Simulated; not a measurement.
# Pt2S4PdCs2, r2SCAN: a self-consistent calculation at fixed positions

Program: an electronic-structure code (development build), plane waves with its own PAW datasets. The cell is a crystal's, with a point defect. It was generated, and needn't be a real material.

## Input

Lengths are in Å, energies in eV and positions fractional. Keys for the starting density, mixing and convergence are left out.

```yaml
crystal:
  lattice:
    - [-5.663984, 0.036648, 3.333601]
    - [5.640214, -0.062237, 3.293203]
    - [-0.073802, 6.925907, 3.28617]
  atoms:
    - { symbol: Pt, position: [0.008098, 0.008554, 0.999213] }
    - { symbol: S, position: [0.705469, 0.054881, 0.235071] }
    - { symbol: S, position: [0.285877, 0.939197, 0.77207] }
    - { symbol: S, position: [0.947233, 0.279598, 0.779155] }
    - { symbol: S, position: [0.037489, 0.7047, 0.223581] }
    - { symbol: Pd, position: [0.028016, 0.500938, 0.998661] }
    - { symbol: Pt, position: [0.500774, 0.983691, 0.989949] }
    - { symbol: Cs, position: [0.655069, 0.647334, 0.690552] }
    - { symbol: Cs, position: [0.331002, 0.339572, 0.323155] }
kpoints:
  mp_grid: { grid: [4, 4, 3], shift: [0.5, 0.5, 0.5] }
magnetization:
  spin_polarized: false
scf:
  occupations: { method: fermi_dirac, width: 0.0109 }
  lower_state_search: "off"
hamiltonian:
  pseudopotentials: { kind: paw }
  xc: r2scan
basis:
  ecutwfc: 500
```

## Result

- Free energy: -47061.5221 eV per cell, -5229.0580 eV per atom (its zero depends on the PAW datasets)
- Energy extrapolated to zero smearing: -47061.5221 eV per cell
- Valence electrons: 96
- k-points at the start of the run: 24
- Spin: not polarised

Electrons near each atom are the smooth valence density's integral over a sphere (radii in Å: Pt 1.40, S 1.32, Pd 1.40, Cs 1.40). The spheres may overlap, only waves up to 11 Å⁻¹ are summed, and the values aren't ionic charges.

| Atom | Electrons |
|---|---|
| Pt 1 | 16.91 |
| S 2 | 5.23 |
| S 3 | 5.32 |
| S 4 | 5.35 |
| S 5 | 5.31 |
| Pd 6 | 17.32 |
| Pt 7 | 16.91 |
| Cs 8 | 6.67 |
| Cs 9 | 6.67 |

Long-wave Fourier components of the smooth valence density, as its integral over the cell times exp(-iG·r), in electrons:

| h k l | d, Å | Re | Im |
|---|---|---|---|
| 0 0 1 | 6.938 | 46.3 | 1.42 |
| 1 -1 0 | 5.651 | -13.2 | 4.38 |
| 1 0 1 | 5.304 | 16.1 | -4.17 |
| 0 1 0 | 5.301 | 14.4 | 0.60 |
| 1 0 0 | 5.296 | 15.4 | -3.31 |
| 0 1 1 | 5.242 | 14.5 | 2.07 |
| 1 -1 1 | 4.420 | -19.5 | 3.23 |
| 1 -1 -1 | 4.344 | -19.2 | 4.51 |
| 0 1 -1 | 3.619 | 16.2 | 0.36 |
| 1 0 2 | 3.604 | 17.4 | -4.76 |
| 1 0 -1 | 3.596 | 17.1 | -1.73 |
| 0 1 2 | 3.564 | 16.4 | 2.08 |
| 0 0 2 | 3.469 | 19.7 | 2.75 |
| 1 1 1 | 3.313 | 6.77 | 0.06 |

This state isn't known to be the ground state.
